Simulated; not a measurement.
# MgPd3, PBE: a self-consistent calculation at fixed positions

Program: an electronic-structure code (development build), plane waves with its own PAW datasets. The cell is a known structure type with other elements put in, at an estimated volume. It was generated, and needn't be a real material.

## Input

Lengths are in Å, energies in eV and positions fractional. Keys for the starting density, mixing and convergence are left out.

```yaml
crystal:
  lattice:
    - [3.804343, 0.0, 0.0]
    - [0.0, 3.804343, 0.0]
    - [0.0, 0.0, 3.647463]
  atoms:
    - { symbol: Mg, position: [0.0, 0.0, 0.0] }
    - { symbol: Pd, position: [0.5, 0.5, 0.0] }
    - { symbol: Pd, position: [0.0, 0.5, 0.5] }
    - { symbol: Pd, position: [0.5, 0.0, 0.5] }
kpoints:
  mp_grid: { grid: [5, 5, 5], shift: [0.5, 0.5, 0.0] }
magnetization:
  spin_polarized: false
scf:
  occupations: { method: fermi_dirac, width: 0.0933 }
  lower_state_search: "off"
hamiltonian:
  pseudopotentials: { kind: paw }
  xc: pbe
basis:
  ecutwfc: 420
```

## Result

- Free energy: -22843.4153 eV per cell, -5710.8538 eV per atom (its zero depends on the PAW datasets)
- Energy extrapolated to zero smearing: -22843.3645 eV per cell
- Valence electrons: 64
- k-points at the start of the run: 18
- Spin: not polarised

Electrons near each atom are the smooth valence density's integral over a sphere (radii in Å: Mg 1.40, Pd 1.40). The spheres may overlap, only waves up to 11 Å⁻¹ are summed, and the values aren't ionic charges.

| Atom | Electrons |
|---|---|
| Mg 1 | 9.59 |
| Pd 2 | 17.67 |
| Pd 3 | 17.65 |
| Pd 4 | 17.65 |

Long-wave Fourier components of the smooth valence density, as the integral over the cell of the density times exp(-iG·r), in electrons:

| h k l | d, Å | Re | Im |
|---|---|---|---|
| 0 1 0 | 3.804 | -5.73 | 0.00 |
| 1 0 0 | 3.804 | -5.73 | 0.00 |
| 0 0 1 | 3.647 | -5.56 | 0.00 |
| 1 1 0 | 2.690 | -3.84 | 0.00 |
| 1 -1 0 | 2.690 | -3.84 | 0.00 |
| 0 1 1 | 2.633 | -3.70 | 0.00 |
| 0 1 -1 | 2.633 | -3.70 | 0.00 |
| 1 0 1 | 2.633 | -3.70 | 0.00 |
| 1 0 -1 | 2.633 | -3.70 | 0.00 |
| 1 1 1 | 2.165 | 30.8 | 0.00 |
| 1 1 -1 | 2.165 | 30.8 | 0.00 |
| 1 -1 1 | 2.165 | 30.8 | 0.00 |
| 1 -1 -1 | 2.165 | 30.8 | 0.00 |
| 0 2 0 | 1.902 | 26.0 | 0.00 |

This state isn't known to be the ground state.
